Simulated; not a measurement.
# Ho2Cr2O8, PBE: a self-consistent calculation at fixed positions

Program: an electronic-structure code (development build), plane waves with its own PAW datasets. The cell is strained, with displaced atoms. It was generated, and needn't be a real material.

## Input

Lengths are in Å, energies in eV and positions fractional. Keys for the starting density, mixing and convergence are left out.

```yaml
crystal:
  lattice:
    - [-3.536665, 3.522102, 3.179689]
    - [3.598994, -3.472679, 3.19438]
    - [3.53322, 3.469234, -3.123432]
  atoms:
    - { symbol: Ho, position: [0.999948, 0.000332, 0.998347] }
    - { symbol: Ho, position: [0.735739, 0.235887, 0.482185] }
    - { symbol: Cr, position: [0.508147, 0.514842, 0.006293] }
    - { symbol: Cr, position: [0.259554, 0.745085, 0.508407] }
    - { symbol: O, position: [0.502504, 0.326005, 0.175463] }
    - { symbol: O, position: [0.079958, 0.393189, 0.315065] }
    - { symbol: O, position: [0.146962, 0.328652, 0.81087] }
    - { symbol: O, position: [0.087952, 0.759616, 0.678459] }
    - { symbol: O, position: [0.232924, 0.927594, 0.315803] }
    - { symbol: O, position: [0.655165, 0.475641, 0.81241] }
    - { symbol: O, position: [0.597286, 0.91169, 0.677791] }
    - { symbol: O, position: [0.693417, 0.852998, 0.202688] }
kpoints:
  mp_grid: { grid: [4, 4, 4], shift: [0.5, 0.0, 0.5] }
magnetization:
  spin_polarized: false
scf:
  occupations: { method: fermi_dirac }
  lower_state_search: "off"
hamiltonian:
  pseudopotentials: { kind: paw }
  xc: pbe
basis:
  ecutwfc: 420
```

## Result

- Free energy: -33938.7633 eV per cell, -2828.2303 eV per atom (its zero depends on the PAW datasets)
- Energy extrapolated to zero smearing: -33938.0424 eV per cell
- Valence electrons: 118
- k-points at the start of the run: 32
- Spin: not polarised

Electrons near each atom are the smooth valence density's integral over a sphere (radii in Å: Ho 1.40, Cr 1.40, O 0.95). The spheres may overlap, only waves up to 11 Å⁻¹ are summed, and the values aren't ionic charges.

| Atom | Electrons |
|---|---|
| Ho 1 | 19.00 |
| Ho 2 | 18.98 |
| Cr 3 | 16.45 |
| Cr 4 | 16.42 |
| O 5 | 5.74 |
| O 6 | 5.70 |
| O 7 | 5.68 |
| O 8 | 5.75 |
| O 9 | 5.68 |
| O 10 | 5.73 |
| O 11 | 5.80 |
| O 12 | 5.76 |

Long-wave Fourier components of the smooth valence density, as its integral over the cell times exp(-iG·r), in electrons:

| h k l | d, Å | Re | Im |
|---|---|---|---|
| 1 -1 0 | 4.995 | 1.33 | 1.39 |
| 0 0 1 | 4.989 | -0.84 | -1.82 |
| 0 1 0 | 4.799 | 5.23 | -3.40 |
| 1 0 0 | 4.747 | 1.89 | 3.66 |
| 1 0 -1 | 4.706 | 2.94 | -3.04 |
| 0 1 -1 | 4.673 | 4.59 | 4.17 |
| 1 -1 -1 | 3.566 | 57.0 | -1.02 |
| 1 -1 1 | 3.495 | 55.8 | -1.53 |
| 1 1 -1 | 3.186 | 0.10 | -2.61 |
| 0 1 1 | 2.870 | -5.64 | -3.17 |
| 1 -2 0 | 2.856 | -2.00 | 1.21 |
| 1 0 1 | 2.840 | 1.63 | 2.40 |
| 2 -1 -1 | 2.832 | -3.17 | -2.50 |
| 2 -1 0 | 2.823 | -1.32 | 4.26 |

This state isn't known to be the ground state.
